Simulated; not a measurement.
# Ag2Na6B4, a composed functional: a self-consistent calculation at fixed positions

Program: an electronic-structure code (development build), plane waves with its own PAW datasets. The cell is a known structure type with other elements put in, at an estimated volume. It was generated, and needn't be a real material.

## Input

Lengths are in Å, energies in eV and positions fractional. Keys for the starting density, mixing and convergence are left out.

```yaml
crystal:
  lattice:
    - [0.0, 0.0, 6.338834]
    - [5.864524, 0.0, 0.0]
    - [2.932262, 5.782255, -3.169417]
  atoms:
    - { symbol: Ag, position: [0.0, 0.0, 0.0] }
    - { symbol: Ag, position: [0.5, 0.0, 0.0] }
    - { symbol: Na, position: [0.25, 0.5, 0.0] }
    - { symbol: Na, position: [0.75, 0.5, 0.0] }
    - { symbol: B, position: [0.1303, 0.138, 0.2606] }
    - { symbol: B, position: [0.8697, 0.862, 0.7394] }
    - { symbol: B, position: [0.3697, 0.3986, 0.7394] }
    - { symbol: B, position: [0.6303, 0.6014, 0.2606] }
    - { symbol: Na, position: [0.4797, 0.7703, 0.4594] }
    - { symbol: Na, position: [0.0203, 0.2297, 0.5406] }
    - { symbol: Na, position: [0.5203, 0.2297, 0.5406] }
    - { symbol: Na, position: [0.9797, 0.7703, 0.4594] }
kpoints:
  mp_grid: { grid: [3, 4, 3], shift: [0.0, 0.0, 0.0] }
magnetization:
  spin_polarized: false
scf:
  occupations: { method: tetrahedron }
  lower_state_search: "off"
hamiltonian:
  pseudopotentials: { kind: paw }
  xc: { exchange: r2scan, correlation: pbesol }
basis:
  ecutwfc: 500
```

## Result

- Free energy: -24783.0960 eV per cell, -2065.2580 eV per atom (its zero depends on the PAW datasets)
- Valence electrons: 104
- k-points at the start of the run: 14
- Spin: not polarised

Electrons near each atom are the smooth valence density's integral over a sphere (radii in Å: Ag 1.40, Na 1.40, B 1.15). The spheres may overlap, only waves up to 11 Å⁻¹ are summed, and the values aren't ionic charges.

| Atom | Electrons |
|---|---|
| Ag 1 | 18.20 |
| Ag 2 | 18.19 |
| Na 3 | 8.42 |
| Na 4 | 8.42 |
| B 5 | 2.39 |
| B 6 | 2.39 |
| B 7 | 2.39 |
| B 8 | 2.39 |
| Na 9 | 8.46 |
| Na 10 | 8.46 |
| Na 11 | 8.46 |
| Na 12 | 8.46 |

Long-wave Fourier components of the smooth valence density, as its integral over the cell times exp(-iG·r), in electrons:

| h k l | d, Å | Re | Im |
|---|---|---|---|
| 0 0 1 | 5.782 | 17.9 | 0.00 |
| 0 1 0 | 5.230 | 20.3 | 0.00 |
| 0 1 1 | 5.230 | 20.3 | 0.00 |
| 1 1 1 | 3.453 | -6.46 | 0.00 |
| 1 1 -1 | 3.453 | 6.48 | 0.00 |
| 1 -1 0 | 3.453 | 6.48 | 0.00 |
| 1 -1 -2 | 3.453 | -6.46 | 0.00 |
| 0 1 2 | 3.221 | 3.21 | 0.00 |
| 0 1 -1 | 3.221 | 3.20 | 0.00 |
| 2 0 -1 | 3.169 | -8.36 | 0.00 |
| 0 2 1 | 2.932 | 59.8 | 0.00 |
| 0 0 2 | 2.891 | 55.9 | 0.00 |
| 2 0 0 | 2.779 | 35.2 | 0.00 |
| 2 0 -2 | 2.779 | 35.2 | 0.00 |

This state isn't known to be the ground state.
